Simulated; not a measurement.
# PrTi2Si6, PBE: a self-consistent calculation at fixed positions

Program: an electronic-structure code (development build), plane waves with its own PAW datasets. The cell is disordered. It was generated, and needn't be a real material.

## Input

Lengths are in Å, energies in eV and positions fractional. Keys for the starting density, mixing and convergence are left out.

```yaml
crystal:
  lattice:
    - [5.350628, -0.482958, -0.176493]
    - [0.763498, 4.921379, 0.111835]
    - [0.297274, 0.587614, 6.478801]
  atoms:
    - { symbol: Pr, position: [0.884825, 0.634066, 0.127565] }
    - { symbol: Ti, position: [0.716702, 0.025128, 0.478597] }
    - { symbol: Ti, position: [0.334626, 0.165993, 0.157317] }
    - { symbol: Si, position: [0.388016, 0.628981, 0.318953] }
    - { symbol: Si, position: [0.38862, 0.171917, 0.756476] }
    - { symbol: Si, position: [0.074212, 0.448007, 0.560345] }
    - { symbol: Si, position: [0.81365, 0.244498, 0.825904] }
    - { symbol: Si, position: [0.516947, 0.618731, 0.718007] }
    - { symbol: Si, position: [0.19202, 0.903616, 0.546591] }
kpoints:
  mp_grid: { grid: [4, 4, 3], shift: [0.5, 0.0, 0.5] }
magnetization:
  spin_polarized: false
scf:
  occupations: { method: fermi_dirac }
  lower_state_search: "off"
hamiltonian:
  pseudopotentials: { kind: paw }
  xc: pbe
basis:
  ecutwfc: 420
```

## Result

- Free energy: -15746.7286 eV per cell, -1749.6365 eV per atom (its zero depends on the PAW datasets)
- Energy extrapolated to zero smearing: -15746.4270 eV per cell
- Valence electrons: 61
- k-points at the start of the run: 24
- Spin: not polarised

Electrons near each atom are the smooth valence density's integral over a sphere (radii in Å: Pr 1.40, Ti 1.40, Si 1.40). The spheres may overlap, only waves up to 11 Å⁻¹ are summed, and the values aren't ionic charges.

| Atom | Electrons |
|---|---|
| Pr 1 | 10.45 |
| Ti 2 | 10.82 |
| Ti 3 | 10.71 |
| Si 4 | 3.54 |
| Si 5 | 3.78 |
| Si 6 | 3.58 |
| Si 7 | 3.46 |
| Si 8 | 3.50 |
| Si 9 | 3.78 |

Long-wave Fourier components of the smooth valence density, as its integral over the cell times exp(-iG·r), in electrons:

| h k l | d, Å | Re | Im |
|---|---|---|---|
| 0 0 1 | 6.466 | -3.48 | -9.84 |
| 1 0 0 | 5.365 | -2.35 | 3.13 |
| 0 1 0 | 4.937 | 5.78 | -3.68 |
| 0 1 1 | 4.169 | -7.63 | -1.65 |
| 1 0 -1 | 4.135 | 4.80 | -4.44 |
| 1 0 1 | 4.123 | 0.08 | -6.02 |
| 1 1 0 | 3.752 | -13.5 | 7.09 |
| 0 1 -1 | 3.717 | -9.00 | -0.45 |
| 1 -1 0 | 3.524 | -0.30 | -5.11 |
| 1 1 1 | 3.377 | -5.84 | 3.88 |
| 0 0 2 | 3.233 | 1.94 | -11.1 |
| 1 -1 -1 | 3.213 | 12.8 | -12.2 |
| 1 1 -1 | 3.128 | -10.2 | -16.4 |
| 1 -1 1 | 2.988 | -2.54 | -16.8 |

This state isn't known to be the ground state.
